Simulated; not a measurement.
# HoRh3B, PBE: a self-consistent calculation at fixed positions

Program: an electronic-structure code (development build), plane waves with its own PAW datasets. The cell matches entry 1511183 of the Crystallography Open Database, at 1.016 times its volume per atom.

## Input

Lengths are in Å, energies in eV and positions fractional. Keys for the starting density, mixing and convergence are left out.

```yaml
crystal:
  lattice:
    - [4.173371, 0.0, 0.0]
    - [0.0, 4.173371, 0.0]
    - [0.0, 0.0, 4.173371]
  atoms:
    - { symbol: Ho, position: [0.0, 0.0, 0.0] }
    - { symbol: Rh, position: [0.0, 0.5, 0.5] }
    - { symbol: Rh, position: [0.5, 0.0, 0.5] }
    - { symbol: Rh, position: [0.5, 0.5, 0.0] }
    - { symbol: B, position: [0.5, 0.5, 0.5] }
kpoints:
  mp_grid: { grid: [4, 4, 4], shift: [0.0, 0.0, 0.0] }
magnetization:
  spin_polarized: false
scf:
  occupations: { method: fermi_dirac }
  lower_state_search: "off"
hamiltonian:
  pseudopotentials: { kind: paw }
  xc: pbe
basis:
  ecutwfc: 420
```

## Result

- Free energy: -30684.6949 eV per cell, -6136.9390 eV per atom (its zero depends on the PAW datasets)
- Energy extrapolated to zero smearing: -30684.2818 eV per cell
- Valence electrons: 75
- k-points at the start of the run: 10
- Spin: not polarised

Electrons near each atom are the smooth valence density's integral over a sphere (radii in Å: Ho 1.40, Rh 1.40, B 1.15). The spheres may overlap, only waves up to 11 Å⁻¹ are summed, and the values aren't ionic charges.

| Atom | Electrons |
|---|---|
| Ho 1 | 19.07 |
| Rh 2 | 16.47 |
| Rh 3 | 16.47 |
| Rh 4 | 16.47 |
| B 5 | 3.48 |

Long-wave Fourier components of the smooth valence density, as its integral over the cell times exp(-iG·r), in electrons:

| h k l | d, Å | Re | Im |
|---|---|---|---|
| 0 0 1 | 4.173 | 1.09 | 0.00 |
| 0 1 0 | 4.173 | 1.09 | 0.00 |
| 1 0 0 | 4.173 | 1.09 | 0.00 |
| 0 1 1 | 2.951 | 4.14 | 0.00 |
| 0 1 -1 | 2.951 | 4.14 | 0.00 |
| 1 0 1 | 2.951 | 4.14 | 0.00 |
| 1 0 -1 | 2.951 | 4.14 | 0.00 |
| 1 1 0 | 2.951 | 4.14 | 0.00 |
| 1 -1 0 | 2.951 | 4.14 | 0.00 |
| 1 1 1 | 2.409 | 36.2 | 0.00 |
| 1 1 -1 | 2.409 | 36.2 | 0.00 |
| 1 -1 1 | 2.409 | 36.2 | 0.00 |
| 1 -1 -1 | 2.409 | 36.2 | 0.00 |
| 0 0 2 | 2.087 | 31.6 | 0.00 |

This state isn't known to be the ground state.
